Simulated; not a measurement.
# Sc2F6, a composed functional: a self-consistent calculation at fixed positions

Program: an electronic-structure code (development build), plane waves with its own PAW datasets. The cell is a known structure type with other elements put in, at an estimated volume. It was generated, and needn't be a real material.

## Input

Lengths are in Å, energies in eV and positions fractional. Keys for the starting density, mixing and convergence are left out.

```yaml
crystal:
  lattice:
    - [5.09474, 0.0, 0.0]
    - [-2.54737, 4.412177, 0.0]
    - [-2.54737, 1.470726, 4.624688]
  atoms:
    - { symbol: Sc, position: [0.0, 0.0, 0.0] }
    - { symbol: Sc, position: [0.5, 0.5, 0.5] }
    - { symbol: F, position: [0.8838, 0.75, 0.75] }
    - { symbol: F, position: [0.25, 0.3838, 0.75] }
    - { symbol: F, position: [0.6162, 0.1162, 0.75] }
    - { symbol: F, position: [0.1162, 0.25, 0.25] }
    - { symbol: F, position: [0.75, 0.6162, 0.25] }
    - { symbol: F, position: [0.3838, 0.8838, 0.25] }
kpoints:
  mp_grid: { grid: [3, 3, 2], shift: [0, 0, 0] }
magnetization:
  spin_polarized: false
scf:
  occupations: { method: fermi_dirac, width: 0.1343 }
hamiltonian:
  pseudopotentials: { kind: paw }
  xc:
    exchange: pbe
    correlation: pbe
    exx: { coeff: 0.455, omega: 0.317 }
basis:
  ecutwfc: 420
```

## Result

The hybrid ran on the mesh above. Its free energy and density were then corrected to a 4×4×4 mesh, by adding the change that a PBE run showed between the two meshes.

- Free energy: -9136.8853 eV per cell, -1142.1107 eV per atom (its zero depends on the PAW datasets)
- Valence electrons: 64
- k-points at the start of the run: 8
- Spin: not polarised

Electrons near each atom are the smooth valence density's integral over a sphere (radii in Å: Sc 1.40, F 0.96). The spheres may overlap, only waves up to 11 Å⁻¹ are summed, and the values aren't ionic charges.

| Atom | Electrons |
|---|---|
| Sc 1 | 10.18 |
| Sc 2 | 10.18 |
| F 3 | 6.84 |
| F 4 | 6.84 |
| F 5 | 6.84 |
| F 6 | 6.84 |
| F 7 | 6.84 |
| F 8 | 6.84 |

Long-wave Fourier components of the smooth valence density, as its integral over the cell times exp(-iG·r), in electrons:

| h k l | d, Å | Re | Im |
|---|---|---|---|
| 0 1 1 | 3.723 | 18.3 | 0.00 |
| 1 0 -1 | 3.723 | 18.3 | 0.00 |
| 1 -1 0 | 3.723 | 18.3 | 0.00 |
| 0 1 -1 | 2.727 | 7.86 | 0.00 |
| 1 0 1 | 2.727 | 7.86 | 0.00 |
| 1 -1 -2 | 2.727 | 7.86 | 0.00 |
| 1 1 0 | 2.547 | -3.76 | 0.00 |
| 1 -2 -1 | 2.547 | -3.76 | 0.00 |
| 2 -1 -1 | 2.547 | -3.76 | 0.00 |
| 0 0 2 | 2.312 | -18.3 | 0.00 |
| 1 1 1 | 2.231 | -22.4 | 0.00 |
| 1 1 -1 | 2.231 | 22.4 | 0.00 |
| 1 -2 0 | 2.231 | -22.4 | 0.00 |
| 1 -2 -2 | 2.231 | 22.4 | 0.00 |

This state isn't known to be the ground state.
